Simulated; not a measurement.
# Ba4Zn2N4, a composed functional: a self-consistent calculation at fixed positions

Program: an electronic-structure code (development build), plane waves with its own PAW datasets. The cell is a slab in vacuum. It was generated, and needn't be a real material.

## Input

Lengths are in Å, energies in eV and positions fractional. Keys for the starting density, mixing and convergence are left out.

```yaml
crystal:
  lattice:
    - [4.169606, 0.0, 0.0]
    - [-2.122953, 6.867891, 0.0]
    - [0.0, 0.0, 19.1768]
  atoms:
    - { symbol: Ba, position: [0.330648, 0.632689, 0.051275] }
    - { symbol: Ba, position: [0.240594, 0.459443, 0.263454] }
    - { symbol: Ba, position: [0.621266, 0.1902, 0.119074] }
    - { symbol: Ba, position: [0.52129, 0.057082, 0.329875] }
    - { symbol: Zn, position: [0.929535, 0.851188, 0.186814] }
    - { symbol: Zn, position: [0.85711, 0.660155, 0.396458] }
    - { symbol: "N", position: [0.164174, 0.26955, 0.022218] }
    - { symbol: "N", position: [0.067025, 0.07322, 0.219252] }
    - { symbol: "N", position: [0.803124, 0.589635, 0.155386] }
    - { symbol: "N", position: [0.687534, 0.404402, 0.364287] }
kpoints:
  mp_grid: { grid: [5, 3, 1], shift: [0.0, 0.5, 0.0] }
magnetization:
  spin_polarized: false
scf:
  occupations: { method: fermi_dirac }
  lower_state_search: "off"
hamiltonian:
  pseudopotentials: { kind: paw }
  xc: { exchange: { slater: 0.9, rpw86: 0.1 }, correlation: lyp }
basis:
  ecutwfc: 420
```

## Result

- Free energy: -30889.6174 eV per cell, -3088.9617 eV per atom (its zero depends on the PAW datasets)
- Energy extrapolated to zero smearing: -30889.4515 eV per cell
- Valence electrons: 84
- k-points at the start of the run: 8
- Spin: not polarised

Electrons near each atom are the smooth valence density's integral over a sphere (radii in Å: Ba 1.40, Zn 1.40, N 1.02). The spheres may overlap, only waves up to 11 Å⁻¹ are summed, and the values aren't ionic charges.

| Atom | Electrons |
|---|---|
| Ba 1 | 7.38 |
| Ba 2 | 7.37 |
| Ba 3 | 7.36 |
| Ba 4 | 7.39 |
| Zn 5 | 12.35 |
| Zn 6 | 11.31 |
| N 7 | 4.37 |
| N 8 | 4.83 |
| N 9 | 4.60 |
| N 10 | 4.62 |

Long-wave Fourier components of the smooth valence density, as its integral over the cell times exp(-iG·r), in electrons:

| h k l | d, Å | Re | Im |
|---|---|---|---|
| 0 0 1 | 19.177 | 11.3 | -59.3 |
| 0 0 2 | 9.588 | -13.0 | -5.19 |
| 0 1 0 | 6.868 | -6.43 | 4.54 |
| 0 1 1 | 6.466 | 6.01 | -3.79 |
| 0 1 -1 | 6.466 | -1.54 | -5.18 |
| 0 0 3 | 6.392 | 3.88 | -12.0 |
| 0 1 2 | 5.583 | -9.34 | -7.11 |
| 0 1 -2 | 5.583 | -8.18 | 6.64 |
| 0 0 4 | 4.794 | -10.8 | 3.50 |
| 0 1 3 | 4.679 | -4.16 | 1.83 |
| 0 1 -3 | 4.679 | -14.1 | -18.3 |
| 1 -1 0 | 3.996 | 8.81 | -12.4 |
| 1 0 0 | 3.984 | 9.35 | 8.66 |
| 0 1 4 | 3.931 | -10.8 | -1.30 |

This state isn't known to be the ground state.
